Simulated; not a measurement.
# HgAs2H6, PBE: a self-consistent calculation at fixed positions

Program: an electronic-structure code (development build), plane waves with its own PAW datasets. The cell is a known structure type with other elements put in, at an estimated volume. It was generated, and needn't be a real material.

## Input

Lengths are in Å, energies in eV and positions fractional. Keys for the starting density, mixing and convergence are left out.

```yaml
crystal:
  lattice:
    - [4.794897, 0.0, 0.0]
    - [-2.397448, 4.152506, 0.0]
    - [0.0, 0.0, 4.928456]
  atoms:
    - { symbol: Hg, position: [0.0, 0.0, 0.0] }
    - { symbol: As, position: [0.3333, 0.6667, 0.5] }
    - { symbol: As, position: [0.6667, 0.3333, 0.5] }
    - { symbol: H, position: [0.38, 0.0, 0.2955] }
    - { symbol: H, position: [0.0, 0.38, 0.2955] }
    - { symbol: H, position: [0.62, 0.62, 0.2955] }
    - { symbol: H, position: [0.0, 0.62, 0.7045] }
    - { symbol: H, position: [0.62, 0.0, 0.7045] }
    - { symbol: H, position: [0.38, 0.38, 0.7045] }
kpoints:
  mp_grid: { grid: [4, 4, 4], shift: [0.0, 0.0, 0.0] }
magnetization:
  spin_polarized: false
scf:
  occupations: { method: fermi_dirac }
  lower_state_search: "off"
hamiltonian:
  pseudopotentials: { kind: paw }
  xc: pbe
basis:
  ecutwfc: 420
```

## Result

- Free energy: -23614.9548 eV per cell, -2623.8839 eV per atom (its zero depends on the PAW datasets)
- Energy extrapolated to zero smearing: -23614.9313 eV per cell
- Valence electrons: 56
- k-points at the start of the run: 24
- Spin: not polarised

Electrons near each atom are the smooth valence density's integral over a sphere (radii in Å: Hg 1.40, As 1.40, H 0.66). The spheres may overlap, only waves up to 11 Å⁻¹ are summed, and the values aren't ionic charges.

| Atom | Electrons |
|---|---|
| Hg 1 | 18.58 |
| As 2 | 14.35 |
| As 3 | 14.35 |
| H 4 | 0.65 |
| H 5 | 0.65 |
| H 6 | 0.65 |
| H 7 | 0.65 |
| H 8 | 0.65 |
| H 9 | 0.65 |

Long-wave Fourier components of the smooth valence density, as its integral over the cell times exp(-iG·r), in electrons:

| h k l | d, Å | Re | Im |
|---|---|---|---|
| 0 0 1 | 4.928 | -10.1 | 0.00 |
| 1 0 0 | 4.152 | 2.85 | 0.00 |
| 0 1 0 | 4.152 | 2.85 | 0.00 |
| 1 -1 0 | 4.152 | 2.83 | 0.00 |
| 1 0 1 | 3.176 | 23.7 | 0.00 |
| 1 0 -1 | 3.176 | 23.7 | 0.00 |
| 0 1 1 | 3.176 | 23.7 | 0.00 |
| 0 1 -1 | 3.176 | 23.7 | 0.00 |
| 1 -1 1 | 3.176 | 23.7 | 0.00 |
| 1 -1 -1 | 3.176 | 23.7 | 0.00 |
| 0 0 2 | 2.464 | 24.9 | 0.00 |
| 1 1 0 | 2.397 | 25.5 | 0.00 |
| 1 -2 0 | 2.397 | 25.5 | 0.00 |
| 2 -1 0 | 2.397 | 25.5 | 0.00 |

This state isn't known to be the ground state.
